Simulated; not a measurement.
# F3BaRh, a composed functional: a self-consistent calculation at fixed positions

Program: an electronic-structure code (development build), plane waves with its own PAW datasets. The cell is a known structure type with other elements put in, at an estimated volume. It was generated, and needn't be a real material.

## Input

Lengths are in Å, energies in eV and positions fractional. Keys for the starting density, mixing and convergence are left out.

```yaml
crystal:
  lattice:
    - [4.230726, 0.0, 0.0]
    - [0.0, 4.230726, 0.0]
    - [0.0, 0.0, 4.230726]
  atoms:
    - { symbol: F, position: [0.5, 0.0, 0.0] }
    - { symbol: F, position: [0.0, 0.5, 0.0] }
    - { symbol: F, position: [0.0, 0.0, 0.5] }
    - { symbol: Ba, position: [0.5, 0.5, 0.5] }
    - { symbol: Rh, position: [0.0, 0.0, 0.0] }
kpoints:
  mp_grid: { grid: [4, 4, 4], shift: [0.5, 0.5, 0.5] }
magnetization:
  spin_polarized: false
scf:
  occupations: { method: fermi_dirac }
  lower_state_search: "off"
hamiltonian:
  pseudopotentials: { kind: paw }
  xc: { exchange: r2scan, correlation: pbe }
basis:
  ecutwfc: 500
```

## Result

- Free energy: -14810.5920 eV per cell, -2962.1184 eV per atom (its zero depends on the PAW datasets)
- Energy extrapolated to zero smearing: -14810.5767 eV per cell
- Valence electrons: 48
- k-points at the start of the run: 4
- Spin: not polarised

Electrons near each atom are the smooth valence density's integral over a sphere (radii in Å: F 0.96, Ba 1.40, Rh 1.40). The spheres may overlap, only waves up to 11 Å⁻¹ are summed, and the values aren't ionic charges.

| Atom | Electrons |
|---|---|
| F 1 | 6.77 |
| F 2 | 6.77 |
| F 3 | 6.77 |
| Ba 4 | 7.29 |
| Rh 5 | 16.45 |

Long-wave Fourier components of the smooth valence density, as its integral over the cell times exp(-iG·r), in electrons:

| h k l | d, Å | Re | Im |
|---|---|---|---|
| 0 0 1 | 4.231 | 14.2 | 0.00 |
| 0 1 0 | 4.231 | 14.2 | 0.00 |
| 1 0 0 | 4.231 | 14.2 | 0.00 |
| 0 1 1 | 2.992 | 8.70 | 0.00 |
| 0 1 -1 | 2.992 | 8.70 | 0.00 |
| 1 0 1 | 2.992 | 8.70 | 0.00 |
| 1 0 -1 | 2.992 | 8.70 | 0.00 |
| 1 1 0 | 2.992 | 8.70 | 0.00 |
| 1 -1 0 | 2.992 | 8.70 | 0.00 |
| 1 1 1 | 2.443 | -7.73 | 0.00 |
| 1 1 -1 | 2.443 | -7.73 | 0.00 |
| 1 -1 1 | 2.443 | -7.73 | 0.00 |
| 1 -1 -1 | 2.443 | -7.73 | 0.00 |
| 0 0 2 | 2.115 | 21.3 | 0.00 |

This state isn't known to be the ground state.
